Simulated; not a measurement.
# O8MgNa4Si2, r2SCAN: a self-consistent calculation at fixed positions

Program: an electronic-structure code (development build), plane waves with its own PAW datasets. The cell is a crystal's, with a point defect. It was generated, and needn't be a real material.

## Input

Lengths are in Å, energies in eV and positions fractional. Keys for the starting density, mixing and convergence are left out.

```yaml
crystal:
  lattice:
    - [6.831323, 0.002996, -0.001918]
    - [0.002342, 5.34602, -0.00261]
    - [0.00124, -0.002502, 5.125382]
  atoms:
    - { symbol: O, position: [0.716001, 0.603948, 0.377061] }
    - { symbol: O, position: [0.235804, 0.393141, 0.925403] }
    - { symbol: O, position: [0.275946, 0.720315, 0.294046] }
    - { symbol: O, position: [0.776875, 0.275868, 0.779261] }
    - { symbol: Mg, position: [0.990294, 0.185439, 0.982962] }
    - { symbol: O, position: [0.952072, 0.244734, 0.381966] }
    - { symbol: O, position: [0.431852, 0.826137, 0.85577] }
    - { symbol: O, position: [0.549229, 0.123996, 0.415414] }
    - { symbol: O, position: [0.07944, 0.852807, 0.940103] }
    - { symbol: Na, position: [0.488134, 0.183517, 0.984789] }
    - { symbol: Na, position: [0.01591, 0.824053, 0.484338] }
    - { symbol: Na, position: [0.762926, 0.660059, 0.01055] }
    - { symbol: Na, position: [0.226717, 0.333653, 0.466478] }
    - { symbol: Si, position: [0.242763, 0.693561, 0.979201] }
    - { symbol: Si, position: [0.727695, 0.289601, 0.471496] }
kpoints:
  mp_grid: { grid: [3, 4, 4], shift: [0.5, 0.5, 0.0] }
magnetization:
  spin_polarized: true
scf:
  occupations: { method: fermi_dirac }
hamiltonian:
  pseudopotentials: { kind: paw }
  xc: r2scan
total_charge: 1
basis:
  ecutwfc: 500
```

## Result

- Free energy: -13719.8539 eV per cell, -914.6569 eV per atom (its zero depends on the PAW datasets)
- Energy extrapolated to zero smearing: -13719.7874 eV per cell
- Valence electrons: 101
- k-points at the start of the run: 24
- Spin: collinear
- Total spin moment of the cell: about 3.0 μB

Electrons near each atom are the smooth valence density's integral over a sphere (radii in Å: O 0.95, Mg 1.40, Na 1.40, Si 1.40). The spheres may overlap, only waves up to 11 Å⁻¹ are summed, and the values aren't ionic charges. The spin moments are the program's own, from other spheres that don't overlap.

| Atom | Electrons | Spin moment, μB |
|---|---|---|
| O 1 | 5.55 | 0.64 |
| O 2 | 5.84 | 0.09 |
| O 3 | 5.64 | 0.56 |
| O 4 | 5.88 | 0.11 |
| Mg 5 | 9.90 | 0.00 |
| O 6 | 5.85 | 0.15 |
| O 7 | 5.64 | 0.54 |
| O 8 | 5.77 | 0.21 |
| O 9 | 6.05 | 0.07 |
| Na 10 | 8.70 | 0.00 |
| Na 11 | 8.45 | 0.00 |
| Na 12 | 8.62 | 0.00 |
| Na 13 | 8.59 | 0.00 |
| Si 14 | 8.54 | -0.01 |
| Si 15 | 7.39 | -0.01 |

Long-wave Fourier components of the smooth valence density, as its integral over the cell times exp(-iG·r), in electrons:

| h k l | d, Å | Re | Im |
|---|---|---|---|
| 1 0 0 | 6.831 | 9.64 | -2.68 |
| 0 1 0 | 5.346 | -0.09 | -8.69 |
| 0 0 1 | 5.125 | 8.85 | -2.66 |
| 1 1 0 | 4.212 | 2.21 | -0.30 |
| 1 -1 0 | 4.208 | -1.70 | -2.83 |
| 1 0 -1 | 4.100 | -2.99 | 0.52 |
| 1 0 1 | 4.100 | -3.60 | -1.50 |
| 0 1 -1 | 3.701 | -1.11 | -2.25 |
| 0 1 1 | 3.698 | 6.33 | 4.38 |
| 2 0 0 | 3.416 | 0.57 | -1.10 |
| 1 1 -1 | 3.255 | -0.89 | -9.61 |
| 1 -1 1 | 3.254 | -0.12 | -2.79 |
| 1 1 1 | 3.253 | -0.63 | -4.23 |
| 1 -1 -1 | 3.251 | 2.11 | 3.24 |

This state isn't known to be the ground state.
